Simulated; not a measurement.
# O6Ti2Ba2, r2SCAN: a self-consistent calculation at fixed positions

Program: an electronic-structure code (development build), plane waves with its own PAW datasets. The cell matches entry 1542189 of the Crystallography Open Database, at 1.040 times its volume per atom.

## Input

Lengths are in Å, energies in eV and positions fractional. Keys for the starting density, mixing and convergence are left out.

```yaml
crystal:
  lattice:
    - [4.13644416, 4.13644416, 0.0]
    - [4.13644416, -4.13644416, 0.0]
    - [0.0, 0.0, 4.13644416]
  atoms:
    - { symbol: O, position: [0.0, 0.0, 0.5] }
    - { symbol: O, position: [0.5, 0.5, 0.5] }
    - { symbol: O, position: [0.25, 0.25, 0.0] }
    - { symbol: O, position: [0.75, 0.75, 0.0] }
    - { symbol: O, position: [0.25, 0.75, 0.0] }
    - { symbol: O, position: [0.75, 0.25, 0.0] }
    - { symbol: Ti, position: [0.0, 0.5, 0.5], spin: 1.0 }
    - { symbol: Ti, position: [0.5, 0.0, 0.5], spin: 1.0 }
    - { symbol: Ba, position: [0.0, 0.0, 0.0] }
    - { symbol: Ba, position: [0.5, 0.5, 0.0] }
kpoints:
  mp_grid: { grid: [3, 3, 4], shift: [0.5, 0.5, 0.5] }
magnetization:
  spin_polarized: true
scf:
  occupations: { method: fermi_dirac }
hamiltonian:
  pseudopotentials: { kind: paw }
  xc: r2scan
basis:
  ecutwfc: 500
```

## Result

- Free energy: -20333.7225 eV per cell, -2033.3723 eV per atom (its zero depends on the PAW datasets)
- Energy extrapolated to zero smearing: -20333.6617 eV per cell
- Valence electrons: 80
- k-points at the start of the run: 6
- Spin: collinear
- Total spin moment of the cell: about 6.0 μB

Electrons near each atom are the smooth valence density's integral over a sphere (radii in Å: O 0.95, Ti 1.40, Ba 1.40). The spheres may overlap, only waves up to 11 Å⁻¹ are summed, and the values aren't ionic charges. The spin moments are the program's own, from other spheres that don't overlap.

| Atom | Electrons | Spin moment, μB |
|---|---|---|
| O 1 | 5.72 | 0.20 |
| O 2 | 5.72 | 0.20 |
| O 3 | 5.73 | 0.20 |
| O 4 | 5.73 | 0.20 |
| O 5 | 5.73 | 0.20 |
| O 6 | 5.73 | 0.20 |
| Ti 7 | 10.26 | 1.86 |
| Ti 8 | 10.26 | 1.86 |
| Ba 9 | 8.47 | 0.18 |
| Ba 10 | 8.47 | 0.18 |

Long-wave Fourier components of the smooth valence density, as its integral over the cell times exp(-iG·r), in electrons:

| h k l | d, Å | Re | Im |
|---|---|---|---|
| 0 0 1 | 4.136 | 4.03 | 0.00 |
| 1 1 0 | 4.136 | 4.02 | 0.00 |
| 1 -1 0 | 4.136 | 4.02 | 0.00 |
| 0 2 0 | 2.925 | 12.0 | 0.00 |
| 1 1 1 | 2.925 | 12.0 | 0.00 |
| 1 1 -1 | 2.925 | 12.0 | 0.00 |
| 1 -1 1 | 2.925 | 12.0 | 0.00 |
| 1 -1 -1 | 2.925 | 12.0 | 0.00 |
| 2 0 0 | 2.925 | 12.0 | 0.00 |
| 0 2 1 | 2.388 | -30.6 | 0.00 |
| 0 2 -1 | 2.388 | -30.6 | 0.00 |
| 2 0 1 | 2.388 | -30.6 | 0.00 |
| 2 0 -1 | 2.388 | -30.6 | 0.00 |
| 0 0 2 | 2.068 | 32.0 | 0.00 |

This state isn't known to be the ground state.
